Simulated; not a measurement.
# H8Ru2Mg4, PBEsol: a self-consistent calculation at fixed positions

Program: an electronic-structure code (development build), plane waves with its own PAW datasets. The cell matches entry 1539834 of the Crystallography Open Database, at 1.040 times its volume per atom.

## Input

Lengths are in Å, energies in eV and positions fractional. Keys for the starting density, mixing and convergence are left out.

```yaml
crystal:
  lattice:
    - [3.53085795, 4.23946077, 0.0]
    - [3.53085795, -4.23946077, 0.0]
    - [0.0, 0.0, -4.86246396]
  atoms:
    - { symbol: H, position: [0.277, 0.723, 0.515] }
    - { symbol: H, position: [0.723, 0.277, 0.015] }
    - { symbol: H, position: [0.723, 0.277, 0.485] }
    - { symbol: H, position: [0.277, 0.723, 0.985] }
    - { symbol: Ru, position: [0.135, 0.865, 0.75] }
    - { symbol: Ru, position: [0.865, 0.135, 0.25] }
    - { symbol: H, position: [0.8779, 0.6541, 0.75] }
    - { symbol: H, position: [0.1221, 0.3459, 0.25] }
    - { symbol: H, position: [0.6541, 0.8779, 0.25] }
    - { symbol: H, position: [0.3459, 0.1221, 0.75] }
    - { symbol: Mg, position: [0.649, 0.931, 0.75] }
    - { symbol: Mg, position: [0.351, 0.069, 0.25] }
    - { symbol: Mg, position: [0.931, 0.649, 0.25] }
    - { symbol: Mg, position: [0.069, 0.351, 0.75] }
kpoints:
  mp_grid: { grid: [4, 4, 4], shift: [0.5, 0.5, 0.0] }
magnetization:
  spin_polarized: false
scf:
  occupations: { method: gaussian, width: 0.0505 }
  lower_state_search: "off"
hamiltonian:
  pseudopotentials: { kind: paw }
  xc: pbesol
basis:
  ecutwfc: 420
```

## Result

- Free energy: -19411.2847 eV per cell, -1386.5203 eV per atom (its zero depends on the PAW datasets)
- Energy extrapolated to zero smearing: -19411.2847 eV per cell
- Valence electrons: 80
- k-points at the start of the run: 18
- Spin: not polarised

Electrons near each atom are the smooth valence density's integral over a sphere (radii in Å: H 0.66, Ru 1.40, Mg 1.40). The spheres may overlap, only waves up to 11 Å⁻¹ are summed, and the values aren't ionic charges.

| Atom | Electrons |
|---|---|
| H 1 | 0.68 |
| H 2 | 0.68 |
| H 3 | 0.68 |
| H 4 | 0.68 |
| Ru 5 | 15.65 |
| Ru 6 | 15.65 |
| H 7 | 0.70 |
| H 8 | 0.70 |
| H 9 | 0.70 |
| H 10 | 0.70 |
| Mg 11 | 9.04 |
| Mg 12 | 9.04 |
| Mg 13 | 9.04 |
| Mg 14 | 9.04 |

Long-wave Fourier components of the smooth valence density, as the integral over the cell of the density times exp(-iG·r), in electrons:

| h k l | d, Å | Re | Im |
|---|---|---|---|
| 0 1 0 | 5.426 | 23.4 | 0.00 |
| 1 0 0 | 5.426 | 23.4 | 0.00 |
| 1 -1 0 | 4.239 | -12.3 | 0.00 |
| 0 1 1 | 3.621 | -11.5 | 0.00 |
| 0 1 -1 | 3.621 | 11.5 | 0.00 |
| 1 0 1 | 3.621 | 11.5 | 0.00 |
| 1 0 -1 | 3.621 | -11.5 | 0.00 |
| 1 1 0 | 3.531 | -4.38 | 0.00 |
| 1 -1 1 | 3.196 | -5.58 | 0.00 |
| 1 -1 -1 | 3.196 | 5.58 | 0.00 |
| 0 2 0 | 2.713 | -0.20 | 0.00 |
| 2 0 0 | 2.713 | -0.20 | 0.00 |
| 1 -2 0 | 2.624 | -18.7 | 0.00 |
| 2 -1 0 | 2.624 | -18.7 | 0.00 |

This state isn't known to be the ground state.
